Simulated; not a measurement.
# NSi, PBE with spin-orbit coupling: a self-consistent calculation at fixed positions

Program: an electronic-structure code (development build), plane waves with its own PAW datasets. The cell is a known structure type with other elements put in, at an estimated volume, with no exact symmetry. It was generated, and needn't be a real material.

## Input

Lengths are in Å, energies in eV and positions fractional. Keys for the starting density, mixing and convergence are left out.

```yaml
crystal:
  lattice:
    - [-0.07218985, 2.11543476, 2.08151326]
    - [2.07205623, -0.02321344, 2.03253684]
    - [2.02025361, 2.01465573, 0.02858918]
  atoms:
    - { symbol: "N", position: [0.484062, 0.514263, 0.499254] }
    - { symbol: Si, position: [0.00753, 0.995761, 0.993142] }
kpoints:
  mp_grid: { grid: [7, 7, 8], shift: [0.5, 0.0, 0.5] }
magnetization:
  noncollinear: true
  spin_orbit: true
scf:
  occupations: { method: fermi_dirac, width: 0.0359 }
hamiltonian:
  pseudopotentials: { kind: paw_fr }
  xc: pbe
basis:
  ecutwfc: 420
```

## Result

- Free energy: -1018.7906 eV per cell, -509.3953 eV per atom (its zero depends on the PAW datasets)
- Energy extrapolated to zero smearing: -1018.7892 eV per cell
- Valence electrons: 9
- k-points at the start of the run: 196
- Spin: spinor wavefunctions, with every site's spin moment under 0.01 μB

Electrons near each atom are the smooth valence density's integral over a sphere (radii in Å: N 1.02, Si 1.40). The spheres may overlap, only waves up to 11 Å⁻¹ are summed, and the values aren't ionic charges.

| Atom | Electrons |
|---|---|
| N 1 | 5.05 |
| Si 2 | 4.14 |

Long-wave Fourier components of the smooth valence density, as its integral over the cell times exp(-iG·r), in electrons:

| h k l | d, Å | Re | Im |
|---|---|---|---|
| 1 0 0 | 2.471 | -2.30 | -0.30 |
| 0 1 0 | 2.394 | -2.28 | 0.25 |
| 1 1 1 | 2.361 | -2.28 | -0.03 |
| 0 0 1 | 2.317 | -2.26 | 0.00 |
| 0 1 1 | 2.079 | 2.37 | -0.20 |
| 1 0 1 | 2.073 | 2.34 | 0.24 |
| 1 1 0 | 2.042 | 2.28 | 0.02 |
| 1 -1 0 | 1.514 | 0.88 | 0.22 |
| 2 1 1 | 1.482 | 0.80 | 0.12 |
| 1 0 -1 | 1.463 | 0.75 | 0.11 |
| 1 2 1 | 1.451 | 0.72 | -0.08 |
| 0 1 -1 | 1.428 | 0.66 | -0.08 |
| 1 1 2 | 1.426 | 0.66 | 0.00 |
| 2 0 1 | 1.284 | -0.71 | -0.12 |

This state isn't known to be the ground state.
